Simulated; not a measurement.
# Bi2K2F12, LDA: a self-consistent calculation at fixed positions

Program: an electronic-structure code (development build), plane waves with its own PAW datasets. The cell is a known structure type with other elements put in, at an estimated volume, with no exact symmetry. It was generated, and needn't be a real material.

## Input

Lengths are in Å, energies in eV and positions fractional. Keys for the starting density, mixing and convergence are left out.

```yaml
crystal:
  lattice:
    - [5.31174871, 0.0953591, -0.00477896]
    - [0.0953591, 5.42187189, 0.01808371]
    - [-0.00916911, 0.0347, 10.35551393]
  atoms:
    - { symbol: Bi, position: [0.018085, 0.008295, 0.263505] }
    - { symbol: Bi, position: [0.989541, 0.970871, 0.756434] }
    - { symbol: K, position: [0.504752, 0.568395, 0.984968] }
    - { symbol: K, position: [0.472896, 0.503944, 0.491152] }
    - { symbol: F, position: [0.248579, 0.686566, 0.248355] }
    - { symbol: F, position: [0.731062, 0.719112, 0.763547] }
    - { symbol: F, position: [0.743344, 0.317891, 0.257532] }
    - { symbol: F, position: [0.319582, 0.269599, 0.736868] }
    - { symbol: F, position: [0.320679, 0.154346, 0.083285] }
    - { symbol: F, position: [0.123034, 0.703513, 0.91031] }
    - { symbol: F, position: [0.755879, 0.847779, 0.098116] }
    - { symbol: F, position: [0.863067, 0.266101, 0.911823] }
    - { symbol: F, position: [0.727347, 0.120368, 0.607791] }
    - { symbol: F, position: [0.900031, 0.729342, 0.362762] }
    - { symbol: F, position: [0.265642, 0.88808, 0.602447] }
    - { symbol: F, position: [0.094595, 0.307099, 0.377819] }
kpoints:
  mp_grid: { grid: [4, 4, 2], shift: [0.0, 0.5, 0.5] }
magnetization:
  spin_polarized: false
scf:
  occupations: { method: fermi_dirac }
hamiltonian:
  pseudopotentials: { kind: paw }
  xc: lda
basis:
  ecutwfc: 420
```

## Result

- Free energy: -36682.9838 eV per cell, -2292.6865 eV per atom (its zero depends on the PAW datasets)
- Energy extrapolated to zero smearing: -36682.8788 eV per cell
- Valence electrons: 132
- k-points at the start of the run: 16
- Spin: not polarised

Electrons near each atom are the smooth valence density's integral over a sphere (radii in Å: Bi 1.40, K 1.40, F 0.96). The spheres may overlap, only waves up to 11 Å⁻¹ are summed, and the values aren't ionic charges.

| Atom | Electrons |
|---|---|
| Bi 1 | 12.78 |
| Bi 2 | 12.62 |
| K 3 | 7.90 |
| K 4 | 7.80 |
| F 5 | 6.60 |
| F 6 | 6.66 |
| F 7 | 6.56 |
| F 8 | 6.50 |
| F 9 | 6.47 |
| F 10 | 6.57 |
| F 11 | 6.53 |
| F 12 | 6.51 |
| F 13 | 6.57 |
| F 14 | 6.68 |
| F 15 | 6.58 |
| F 16 | 6.62 |

Long-wave Fourier components of the smooth valence density, as its integral over the cell times exp(-iG·r), in electrons:

| h k l | d, Å | Re | Im |
|---|---|---|---|
| 0 0 1 | 10.355 | 2.23 | -1.35 |
| 0 1 0 | 5.419 | 13.3 | 4.38 |
| 1 0 0 | 5.309 | 20.3 | 0.18 |
| 0 0 2 | 5.178 | -20.6 | 5.52 |
| 0 1 1 | 4.815 | -2.36 | 9.58 |
| 0 1 -1 | 4.788 | 0.00 | -1.63 |
| 1 0 -1 | 4.728 | 0.51 | 9.10 |
| 1 0 1 | 4.721 | -2.75 | -3.12 |
| 1 1 0 | 3.862 | 24.4 | 5.01 |
| 0 1 2 | 3.756 | -20.8 | -20.2 |
| 0 1 -2 | 3.731 | -16.8 | 19.0 |
| 1 -1 0 | 3.727 | 23.8 | -2.11 |
| 1 0 -2 | 3.710 | -23.3 | -23.8 |
| 1 0 2 | 3.703 | -26.8 | 18.9 |

This state isn't known to be the ground state.
